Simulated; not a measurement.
# P2K6, PBE: a self-consistent calculation at fixed positions

Program: an electronic-structure code (development build), plane waves with its own PAW datasets. The cell is strained, with displaced atoms. It was generated, and needn't be a real material.

## Input

Lengths are in Å, energies in eV and positions fractional. Keys for the starting density, mixing and convergence are left out.

```yaml
crystal:
  lattice:
    - [2.904832, 5.036923, 0.004232]
    - [-2.915118, 5.042861, -0.001036]
    - [0.009302, 0.003258, 10.279422]
  atoms:
    - { symbol: P, position: [0.366041, 0.316746, 0.280834] }
    - { symbol: P, position: [0.661889, 0.703334, 0.784967] }
    - { symbol: K, position: [0.290926, 0.43664, 0.582061] }
    - { symbol: K, position: [0.689241, 0.621088, 0.053873] }
    - { symbol: K, position: [0.294359, 0.358595, 0.889879] }
    - { symbol: K, position: [0.66753, 0.684909, 0.415989] }
    - { symbol: K, position: [0.97379, 0.085618, 0.304888] }
    - { symbol: K, position: [0.938656, 0.021609, 0.734826] }
kpoints:
  mp_grid: { grid: [4, 4, 2], shift: [0.0, 0.5, 0.0] }
magnetization:
  spin_polarized: false
scf:
  occupations: { method: fermi_dirac, width: 0.0979 }
  lower_state_search: "off"
hamiltonian:
  pseudopotentials: { kind: paw }
  xc: pbe
basis:
  ecutwfc: 420
```

## Result

- Free energy: -10738.9187 eV per cell, -1342.3648 eV per atom (its zero depends on the PAW datasets)
- Energy extrapolated to zero smearing: -10738.9073 eV per cell
- Valence electrons: 64
- k-points at the start of the run: 16
- Spin: not polarised

Electrons near each atom are the smooth valence density's integral over a sphere (radii in Å: P 1.39, K 1.40). The spheres may overlap, only waves up to 11 Å⁻¹ are summed, and the values aren't ionic charges.

| Atom | Electrons |
|---|---|
| P 1 | 4.16 |
| P 2 | 4.24 |
| K 3 | 7.86 |
| K 4 | 7.87 |
| K 5 | 7.84 |
| K 6 | 7.84 |
| K 7 | 7.87 |
| K 8 | 7.86 |

Long-wave Fourier components of the smooth valence density, as its integral over the cell times exp(-iG·r), in electrons:

| h k l | d, Å | Re | Im |
|---|---|---|---|
| 0 0 1 | 10.279 | -3.68 | 2.86 |
| 0 0 2 | 5.140 | -5.85 | 8.92 |
| 0 1 0 | 5.045 | -8.50 | -1.20 |
| 1 1 0 | 5.040 | -2.75 | 0.35 |
| 1 0 0 | 5.036 | -1.13 | 3.27 |
| 0 1 -1 | 4.531 | -3.01 | 1.12 |
| 0 1 1 | 4.526 | -2.27 | -1.24 |
| 1 1 1 | 4.526 | -13.4 | -3.63 |
| 1 0 1 | 4.526 | 3.02 | 2.97 |
| 1 1 -1 | 4.524 | 5.66 | -2.89 |
| 1 0 -1 | 4.519 | -7.36 | 1.12 |
| 0 1 -2 | 3.603 | -17.7 | 3.73 |
| 1 0 2 | 3.600 | -11.9 | -0.34 |
| 1 1 2 | 3.600 | -9.29 | -5.77 |

This state isn't known to be the ground state.
